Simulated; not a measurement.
# Rb2Ga14, r2SCAN: a self-consistent calculation at fixed positions

Program: an electronic-structure code (development build), plane waves with its own PAW datasets. The cell is strained, with displaced atoms. It was generated, and needn't be a real material.

## Input

Lengths are in Å, energies in eV and positions fractional. Keys for the starting density, mixing and convergence are left out.

```yaml
crystal:
  lattice:
    - [6.510522, -0.183829, -0.015575]
    - [-3.414461, 5.77443, -0.048762]
    - [-3.330791, 1.891904, 9.079632]
  atoms:
    - { symbol: Rb, position: [0.215013, 0.799194, 0.596296] }
    - { symbol: Rb, position: [0.789915, 0.175889, 0.403875] }
    - { symbol: Ga, position: [0.199152, 0.873062, 0.928965] }
    - { symbol: Ga, position: [0.187633, 0.441794, 0.939373] }
    - { symbol: Ga, position: [0.552524, 0.765821, 0.927293] }
    - { symbol: Ga, position: [0.79515, 0.174763, 0.04502] }
    - { symbol: Ga, position: [0.397756, 0.150123, 0.070773] }
    - { symbol: Ga, position: [0.815879, 0.581731, 0.047141] }
    - { symbol: Ga, position: [0.463295, 0.554587, 0.367635] }
    - { symbol: Ga, position: [0.582625, 0.480183, 0.645676] }
    - { symbol: Ga, position: [0.210205, 0.777329, 0.243414] }
    - { symbol: Ga, position: [0.202674, 0.186546, 0.222205] }
    - { symbol: Ga, position: [0.799651, 0.769842, 0.234935] }
    - { symbol: Ga, position: [0.757361, 0.212812, 0.779689] }
    - { symbol: Ga, position: [0.19449, 0.258905, 0.758266] }
    - { symbol: Ga, position: [0.784814, 0.803963, 0.762929] }
kpoints:
  mp_grid: { grid: [4, 3, 2], shift: [0.5, 0.5, 0.0] }
magnetization:
  spin_polarized: false
scf:
  occupations: { method: gaussian, width: 0.0537 }
  lower_state_search: "off"
hamiltonian:
  pseudopotentials: { kind: paw }
  xc: r2scan
basis:
  ecutwfc: 500
```

## Result

- Free energy: -59620.0614 eV per cell, -3726.2538 eV per atom (its zero depends on the PAW datasets)
- Energy extrapolated to zero smearing: -59620.0571 eV per cell
- Valence electrons: 200
- k-points at the start of the run: 12
- Spin: not polarised

Electrons near each atom are the smooth valence density's integral over a sphere (radii in Å: Rb 1.40, Ga 1.40). The spheres may overlap, only waves up to 11 Å⁻¹ are summed, and the values aren't ionic charges.

| Atom | Electrons |
|---|---|
| Rb 1 | 7.51 |
| Rb 2 | 7.50 |
| Ga 3 | 12.30 |
| Ga 4 | 12.37 |
| Ga 5 | 12.40 |
| Ga 6 | 12.22 |
| Ga 7 | 12.43 |
| Ga 8 | 12.23 |
| Ga 9 | 12.10 |
| Ga 10 | 12.23 |
| Ga 11 | 12.18 |
| Ga 12 | 12.18 |
| Ga 13 | 12.13 |
| Ga 14 | 12.18 |
| Ga 15 | 12.09 |
| Ga 16 | 12.27 |

Long-wave Fourier components of the smooth valence density, as the integral over the cell of the density times exp(-iG·r), in electrons:

| h k l | d, Å | Re | Im |
|---|---|---|---|
| 0 0 1 | 9.089 | 47.3 | 3.66 |
| 1 -1 -1 | 5.652 | 2.77 | -2.21 |
| 0 1 0 | 5.579 | -3.07 | 4.82 |
| 1 0 0 | 5.386 | -5.63 | 0.57 |
| 1 -1 0 | 5.335 | 21.0 | -1.09 |
| 0 1 1 | 5.201 | 20.0 | -8.02 |
| 1 0 -1 | 5.135 | 20.7 | -0.06 |
| 0 0 2 | 4.545 | -16.7 | 4.73 |
| 0 1 -1 | 4.406 | 2.88 | 1.85 |
| 1 -1 -2 | 4.399 | 4.79 | 2.51 |
| 1 0 1 | 4.255 | -2.32 | -4.48 |
| 1 -1 1 | 3.979 | -22.8 | -2.84 |
| 1 0 -2 | 3.905 | -18.9 | 1.93 |
| 0 1 2 | 3.892 | -20.9 | -3.57 |

This state isn't known to be the ground state.
